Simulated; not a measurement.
# Li4Co2Sn2S8, PBE: a self-consistent calculation at fixed positions

Program: an electronic-structure code (development build), plane waves with its own PAW datasets. The cell is a slab in vacuum. It was generated, and needn't be a real material.

## Input

Lengths are in Å, energies in eV and positions fractional. Keys for the starting density, mixing and convergence are left out.

```yaml
crystal:
  lattice:
    - [6.900985, 0.0, 0.0]
    - [0.006883, 8.095739, 0.0]
    - [0.0, 0.0, 19.077349]
  atoms:
    - { symbol: Li, position: [0.197691, 0.472065, 0.063622] }
    - { symbol: Li, position: [0.868614, 0.979347, 0.226865] }
    - { symbol: Li, position: [0.681055, 0.223812, 0.063189] }
    - { symbol: Li, position: [0.361664, 0.726179, 0.232288] }
    - { symbol: Co, position: [0.315383, 0.241309, 0.228065] }
    - { symbol: Co, position: [0.674051, 0.712593, 0.064548] }
    - { symbol: Sn, position: [0.157622, 0.956952, 0.067195] }
    - { symbol: Sn, position: [0.825602, 0.464539, 0.231635] }
    - { symbol: S, position: [0.348533, 0.186676, 0.105905] }
    - { symbol: S, position: [0.684065, 0.723566, 0.273097] }
    - { symbol: S, position: [0.209833, 0.979753, 0.279404] }
    - { symbol: S, position: [0.815125, 0.461216, 0.10969] }
    - { symbol: S, position: [0.820476, 0.941955, 0.100531] }
    - { symbol: S, position: [0.188192, 0.485478, 0.269557] }
    - { symbol: S, position: [0.354816, 0.709054, 0.117512] }
    - { symbol: S, position: [0.706879, 0.242095, 0.278472] }
kpoints:
  mp_grid: { grid: [3, 3, 1], shift: [0.0, 0.0, 0.0] }
magnetization:
  spin_polarized: false
scf:
  occupations: { method: fermi_dirac }
  lower_state_search: "off"
hamiltonian:
  pseudopotentials: { kind: paw }
  xc: pbe
basis:
  ecutwfc: 420
```

## Result

- Free energy: -30339.2428 eV per cell, -1896.2027 eV per atom (its zero depends on the PAW datasets)
- Energy extrapolated to zero smearing: -30338.8725 eV per cell
- Valence electrons: 122
- k-points at the start of the run: 5
- Spin: not polarised

Electrons near each atom are the smooth valence density's integral over a sphere (radii in Å: Li 1.40, Co 1.39, Sn 1.40, S 1.32). The spheres may overlap, only waves up to 11 Å⁻¹ are summed, and the values aren't ionic charges.

| Atom | Electrons |
|---|---|
| Li 1 | 2.48 |
| Li 2 | 2.65 |
| Li 3 | 2.68 |
| Li 4 | 3.09 |
| Co 5 | 16.17 |
| Co 6 | 16.29 |
| Sn 7 | 12.25 |
| Sn 8 | 12.52 |
| S 9 | 5.33 |
| S 10 | 5.22 |
| S 11 | 5.06 |
| S 12 | 5.40 |
| S 13 | 5.37 |
| S 14 | 5.18 |
| S 15 | 5.28 |
| S 16 | 5.35 |

Long-wave Fourier components of the smooth valence density, as its integral over the cell times exp(-iG·r), in electrons:

| h k l | d, Å | Re | Im |
|---|---|---|---|
| 0 0 1 | 19.077 | 52.4 | -88.9 |
| 0 0 2 | 9.539 | -26.6 | -49.2 |
| 0 1 0 | 8.096 | -2.93 | 1.28 |
| 0 1 1 | 7.452 | -3.21 | 20.2 |
| 0 1 -1 | 7.452 | 13.4 | 6.02 |
| 1 0 0 | 6.901 | -3.66 | 1.12 |
| 1 0 1 | 6.489 | -4.19 | 6.37 |
| 1 0 -1 | 6.489 | -0.27 | 1.31 |
| 0 0 3 | 6.359 | -1.50 | -0.79 |
| 0 1 2 | 6.172 | 22.0 | 22.3 |
| 0 1 -2 | 6.172 | 5.64 | 27.2 |
| 1 0 2 | 5.591 | 2.16 | 10.0 |
| 1 0 -2 | 5.591 | -1.81 | 4.86 |
| 1 1 0 | 5.254 | -16.4 | -21.1 |

This state isn't known to be the ground state.
